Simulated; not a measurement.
# MnRh2Sn, PBE0: a self-consistent calculation at fixed positions

Program: an electronic-structure code (development build), plane waves with its own PAW datasets. The cell is strained, with displaced atoms. It was generated, and needn't be a real material.

## Input

Lengths are in Å, energies in eV and positions fractional. Keys for the starting density, mixing and convergence are left out.

```yaml
crystal:
  lattice:
    - [0.023314, 3.128299, 3.151215]
    - [3.13695, -0.02983, 3.204359]
    - [3.153798, 3.198291, -0.046678]
  atoms:
    - { symbol: Mn, position: [0.931401, 0.017476, 0.987275], spin: 4.5 }
    - { symbol: Rh, position: [0.294952, 0.261147, 0.250007], spin: 1.0 }
    - { symbol: Rh, position: [0.637492, 0.73143, 0.871411], spin: 1.0 }
    - { symbol: Sn, position: [0.574426, 0.444851, 0.481561], spin: 0.0 }
kpoints:
  mp_grid: { grid: [3, 3, 3], shift: [0, 0, 0] }
magnetization:
  spin_polarized: true
scf:
  occupations: { method: gaussian, width: 0.0167 }
hamiltonian:
  pseudopotentials: { kind: paw }
  xc: pbe0
basis:
  ecutwfc: 420
```

## Result

The hybrid ran on the mesh above. Its free energy and density were then corrected to a 5×5×5 mesh, by adding the change that a PBE run showed between the two meshes.

- Free energy: -22735.0426 eV per cell, -5683.7606 eV per atom (its zero depends on the PAW datasets)
- Valence electrons: 63
- k-points at the start of the run: 14
- Spin: collinear
- Total spin moment of the cell: about 4.9 μB

Electrons near each atom are the smooth valence density's integral over a sphere (radii in Å: Mn 1.40, Rh 1.40, Sn 1.40). The spheres may overlap, only waves up to 11 Å⁻¹ are summed, and the values aren't ionic charges. The spin moments are the program's own, from other spheres that don't overlap.

| Atom | Electrons | Spin moment, μB |
|---|---|---|
| Mn 1 | 14.45 | 3.99 |
| Rh 2 | 16.56 | 0.36 |
| Rh 3 | 16.60 | 0.33 |
| Sn 4 | 12.63 | -0.02 |

Long-wave Fourier components of the smooth valence density, as its integral over the cell times exp(-iG·r), in electrons:

| h k l | d, Å | Re | Im |
|---|---|---|---|
| 0 0 1 | 3.712 | 10.8 | -3.67 |
| 0 1 0 | 3.685 | 0.17 | -4.54 |
| 1 1 1 | 3.641 | 6.17 | 3.77 |
| 1 0 0 | 3.605 | -9.46 | 6.51 |
| 1 1 0 | 3.200 | 0.39 | -2.05 |
| 1 0 1 | 3.177 | -4.76 | 6.14 |
| 0 1 1 | 3.134 | -1.85 | 11.0 |
| 0 1 -1 | 2.291 | 27.6 | 5.49 |
| 1 1 2 | 2.245 | 26.8 | -3.26 |
| 1 2 1 | 2.241 | 28.7 | 2.58 |
| 1 0 -1 | 2.236 | 21.1 | 5.13 |
| 2 1 1 | 2.220 | 22.6 | 4.16 |
| 1 -1 0 | 2.217 | 25.1 | 2.55 |
| 1 1 -1 | 1.942 | -6.37 | -3.16 |

This state isn't known to be the ground state.
